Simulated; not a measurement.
# OBr2, PBEsol: a self-consistent calculation at fixed positions

Program: an electronic-structure code (development build), plane waves with its own PAW datasets. The system is an isolated atom, molecule or cluster in a periodic box.

## Input

Lengths are in Å, energies in eV and positions fractional. Keys for the starting density, mixing and convergence are left out.

```yaml
crystal:
  lattice:
    - [10.323095, 0.0, 0.0]
    - [0.0, 8.710144, 0.0]
    - [0.0, 0.0, 7.723312]
  atoms:
    - { symbol: O, position: [0.509342734, 0.574283867, 0.519888744] }
    - { symbol: Br, position: [0.640800655, 0.425716133, 0.514114923] }
    - { symbol: Br, position: [0.359199345, 0.472130422, 0.480111256] }
kpoints:
  mp_grid: { grid: [1, 1, 1], shift: [0.0, 0.0, 0.0] }
magnetization:
  spin_polarized: false
scf:
  occupations: { method: fixed }
  lower_state_search: "off"
hamiltonian:
  pseudopotentials: { kind: paw }
  xc: pbesol
basis:
  ecutwfc: 420
```

## Result

- Free energy: -6030.0016 eV per cell, -2010.0005 eV per atom (its zero depends on the PAW datasets)
- Valence electrons: 20
- k-points at the start of the run: 1
- Spin: not polarised

Electrons near each atom are the smooth valence density's integral over a sphere (radii in Å: O 0.95, Br 1.40). The spheres may overlap, only waves up to 11 Å⁻¹ are summed, and the values aren't ionic charges.

| Atom | Electrons |
|---|---|
| O 1 | 5.56 |
| Br 2 | 6.13 |
| Br 3 | 6.24 |

Long-wave Fourier components of the smooth valence density, as its integral over the cell times exp(-iG·r), in electrons:

| h k l | d, Å | Re | Im |
|---|---|---|---|
| 1 0 0 | 10.323 | -14.1 | 0.34 |
| 0 1 0 | 8.710 | -16.9 | -1.21 |
| 0 0 1 | 7.723 | -17.6 | 0.51 |
| 1 1 0 | 6.657 | 12.9 | -0.10 |
| 1 -1 0 | 6.657 | 10.8 | 0.27 |
| 1 0 1 | 6.184 | 11.6 | -0.89 |
| 1 0 -1 | 6.184 | 13.5 | 0.22 |
| 0 1 1 | 5.779 | 14.7 | 0.44 |
| 0 1 -1 | 5.779 | 15.1 | 1.22 |
| 2 0 0 | 5.162 | 3.35 | -0.60 |
| 1 1 1 | 5.042 | -10.5 | 0.96 |
| 1 1 -1 | 5.042 | -12.6 | -0.31 |
| 1 -1 1 | 5.042 | -9.13 | -0.15 |
| 1 -1 -1 | 5.042 | -10.3 | -0.63 |

This state isn't known to be the ground state.
